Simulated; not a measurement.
# FeI2, a composed functional: a self-consistent calculation at fixed positions

Program: an electronic-structure code (development build), plane waves with its own PAW datasets. The cell is strained, with displaced atoms. It was generated, and needn't be a real material.

## Input

Lengths are in Å, energies in eV and positions fractional. Keys for the starting density, mixing and convergence are left out.

```yaml
crystal:
  lattice:
    - [2.091765, 3.579223, 0.013733]
    - [-1.959949, 3.503119, 0.070642]
    - [-0.095083, 0.081391, 6.788259]
  atoms:
    - { symbol: Fe, position: [0.993222, 0.982124, 0.021729] }
    - { symbol: I, position: [0.376546, 0.316475, 0.263529] }
    - { symbol: I, position: [0.667518, 0.691066, 0.767431] }
kpoints:
  mp_grid: { grid: [3, 3, 2], shift: [0, 0, 0] }
magnetization:
  spin_polarized: false
scf:
  occupations: { method: fermi_dirac, width: 0.1414 }
hamiltonian:
  pseudopotentials: { kind: paw }
  xc: { exchange: pbe, correlation: pbe, exx: { coeff: 0.242 } }
basis:
  ecutwfc: 420
```

## Result

The hybrid ran on the mesh above. Its free energy and density were then corrected to a 5×5×3 mesh, by adding the change that a PBE run showed between the two meshes.

- Free energy: -19511.7692 eV per cell, -6503.9231 eV per atom (its zero depends on the PAW datasets)
- Valence electrons: 50
- k-points at the start of the run: 10
- Spin: not polarised

Electrons near each atom are the smooth valence density's integral over a sphere (radii in Å: Fe 1.40, I 1.40). The spheres may overlap, only waves up to 11 Å⁻¹ are summed, and the values aren't ionic charges.

| Atom | Electrons |
|---|---|
| Fe 1 | 15.01 |
| I 2 | 15.09 |
| I 3 | 15.07 |

Long-wave Fourier components of the smooth valence density, as its integral over the cell times exp(-iG·r), in electrons:

| h k l | d, Å | Re | Im |
|---|---|---|---|
| 0 0 1 | 6.785 | 15.0 | -2.03 |
| 1 0 0 | 3.573 | -1.61 | 2.48 |
| 1 1 0 | 3.538 | 0.92 | 3.76 |
| 0 1 0 | 3.458 | 3.44 | 1.57 |
| 0 0 2 | 3.392 | -10.2 | 1.03 |
| 1 0 -1 | 3.178 | 28.1 | 1.42 |
| 1 1 1 | 3.170 | 29.3 | -4.43 |
| 1 0 1 | 3.145 | -4.77 | 2.87 |
| 0 1 1 | 3.128 | -7.67 | 2.08 |
| 1 1 -1 | 3.106 | -7.09 | 4.57 |
| 0 1 -1 | 3.036 | 29.7 | 4.21 |
| 1 1 2 | 2.480 | 18.1 | -4.18 |
| 1 0 -2 | 2.476 | 20.0 | 3.74 |
| 0 1 2 | 2.467 | 15.8 | -2.90 |

This state isn't known to be the ground state.
